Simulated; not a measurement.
# Lu2K4, BLYP: a self-consistent calculation at fixed positions

Program: an electronic-structure code (development build), plane waves with its own PAW datasets. The cell is a known structure type with other elements put in, at an estimated volume, with no exact symmetry. It was generated, and needn't be a real material.

## Input

Lengths are in Å, energies in eV and positions fractional. Keys for the starting density, mixing and convergence are left out.

```yaml
crystal:
  lattice:
    - [-0.03114755, 4.66287628, 4.67810962]
    - [4.66283846, -0.02130357, 4.66826464]
    - [4.59815129, 4.58834514, 0.04338359]
  atoms:
    - { symbol: Lu, position: [0.014308, 0.02166, 0.981854] }
    - { symbol: Lu, position: [0.239893, 0.244589, 0.244577] }
    - { symbol: K, position: [0.650371, 0.630347, 0.605075] }
    - { symbol: K, position: [0.131736, 0.59678, 0.647297] }
    - { symbol: K, position: [0.615646, 0.631223, 0.125605] }
    - { symbol: K, position: [0.626481, 0.122939, 0.62436] }
kpoints:
  mp_grid: { grid: [4, 4, 4], shift: [0.5, 0.5, 0.0] }
magnetization:
  spin_polarized: false
scf:
  occupations: { method: fermi_dirac }
  lower_state_search: "off"
hamiltonian:
  pseudopotentials: { kind: paw }
  xc: blyp
basis:
  ecutwfc: 420
```

## Result

- Free energy: -35680.1477 eV per cell, -5946.6913 eV per atom (its zero depends on the PAW datasets)
- Energy extrapolated to zero smearing: -35680.0014 eV per cell
- Valence electrons: 86
- k-points at the start of the run: 32
- Spin: not polarised

Electrons near each atom are the smooth valence density's integral over a sphere (radii in Å: Lu 1.40, K 1.40). The spheres may overlap, only waves up to 11 Å⁻¹ are summed, and the values aren't ionic charges.

| Atom | Electrons |
|---|---|
| Lu 1 | 22.75 |
| Lu 2 | 22.75 |
| K 3 | 7.95 |
| K 4 | 7.95 |
| K 5 | 7.95 |
| K 6 | 7.96 |

Long-wave Fourier components of the smooth valence density, as its integral over the cell times exp(-iG·r), in electrons:

| h k l | d, Å | Re | Im |
|---|---|---|---|
| 1 0 0 | 5.407 | 13.4 | -13.3 |
| 0 1 0 | 5.392 | 11.8 | -15.1 |
| 1 1 1 | 5.359 | 9.06 | 8.55 |
| 0 0 1 | 5.293 | 12.3 | -9.18 |
| 1 1 0 | 4.651 | -2.50 | -6.65 |
| 0 1 1 | 4.645 | 1.07 | -1.86 |
| 1 0 1 | 4.635 | 0.67 | -1.65 |
| 1 -1 0 | 3.316 | 36.0 | 2.51 |
| 2 1 1 | 3.302 | 35.3 | 1.73 |
| 1 2 1 | 3.299 | 35.0 | -0.23 |
| 1 0 -1 | 3.275 | 35.2 | -5.50 |
| 0 1 -1 | 3.264 | 34.8 | -3.50 |
| 1 1 2 | 3.248 | 35.3 | 1.92 |
| 0 2 1 | 2.820 | 20.0 | 21.7 |

This state isn't known to be the ground state.
